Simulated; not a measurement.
# F6ZnPd, PBE: a self-consistent calculation at fixed positions

Program: an electronic-structure code (development build), plane waves with its own PAW datasets. The cell is a known structure type with other elements put in, then strained and with its atoms displaced. It was generated, and needn't be a real material.

## Input

Lengths are in Å, energies in eV and positions fractional. Keys for the starting density, mixing and convergence are left out.

```yaml
crystal:
  lattice:
    - [5.046402, 0.050747, 0.053045]
    - [-2.479253, 4.162501, -0.000453]
    - [-2.458466, 1.399008, 4.590918]
  atoms:
    - { symbol: F, position: [0.250577, 0.077786, 0.759144] }
    - { symbol: F, position: [0.913176, 0.405008, 0.752994] }
    - { symbol: F, position: [0.588733, 0.746172, 0.749943] }
    - { symbol: F, position: [0.748192, 0.909927, 0.247115] }
    - { symbol: F, position: [0.080049, 0.580221, 0.255826] }
    - { symbol: F, position: [0.413952, 0.241246, 0.250642] }
    - { symbol: Zn, position: [0.504317, 0.503009, 0.506039] }
    - { symbol: Pd, position: [0.003741, 0.999267, 0.005116] }
kpoints:
  mp_grid: { grid: [4, 5, 4], shift: [0.5, 0.5, 0.5] }
magnetization:
  spin_polarized: false
scf:
  occupations: { method: fermi_dirac }
  lower_state_search: "off"
hamiltonian:
  pseudopotentials: { kind: paw }
  xc: pbe
basis:
  ecutwfc: 420
```

## Result

- Free energy: -15138.5051 eV per cell, -1892.3131 eV per atom (its zero depends on the PAW datasets)
- Energy extrapolated to zero smearing: -15138.5043 eV per cell
- Valence electrons: 72
- k-points at the start of the run: 40
- Spin: not polarised

Electrons near each atom are the smooth valence density's integral over a sphere (radii in Å: F 0.96, Zn 1.40, Pd 1.40). The spheres may overlap, only waves up to 11 Å⁻¹ are summed, and the values aren't ionic charges.

| Atom | Electrons |
|---|---|
| F 1 | 6.66 |
| F 2 | 6.67 |
| F 3 | 6.66 |
| F 4 | 6.67 |
| F 5 | 6.66 |
| F 6 | 6.65 |
| Zn 7 | 11.62 |
| Pd 8 | 17.50 |

Long-wave Fourier components of the smooth valence density, as its integral over the cell times exp(-iG·r), in electrons:

| h k l | d, Å | Re | Im |
|---|---|---|---|
| 0 0 1 | 4.608 | 4.83 | -0.08 |
| 1 0 0 | 4.188 | 4.27 | 0.25 |
| 1 -1 -1 | 4.077 | 4.67 | -0.56 |
| 0 1 0 | 3.994 | 4.38 | 0.18 |
| 1 -1 0 | 3.660 | 21.9 | -0.62 |
| 1 0 -1 | 3.648 | 22.0 | 0.18 |
| 0 1 1 | 3.600 | 22.5 | -1.08 |
| 1 0 1 | 2.741 | 18.1 | -1.18 |
| 1 -1 -2 | 2.674 | 17.3 | 1.41 |
| 0 1 -1 | 2.650 | 18.1 | 0.28 |
| 2 -1 -1 | 2.522 | 3.19 | 0.03 |
| 1 1 0 | 2.464 | 2.52 | -1.20 |
| 1 -2 -1 | 2.422 | 2.50 | 1.22 |
| 1 -1 1 | 2.335 | 1.79 | -0.26 |

This state isn't known to be the ground state.
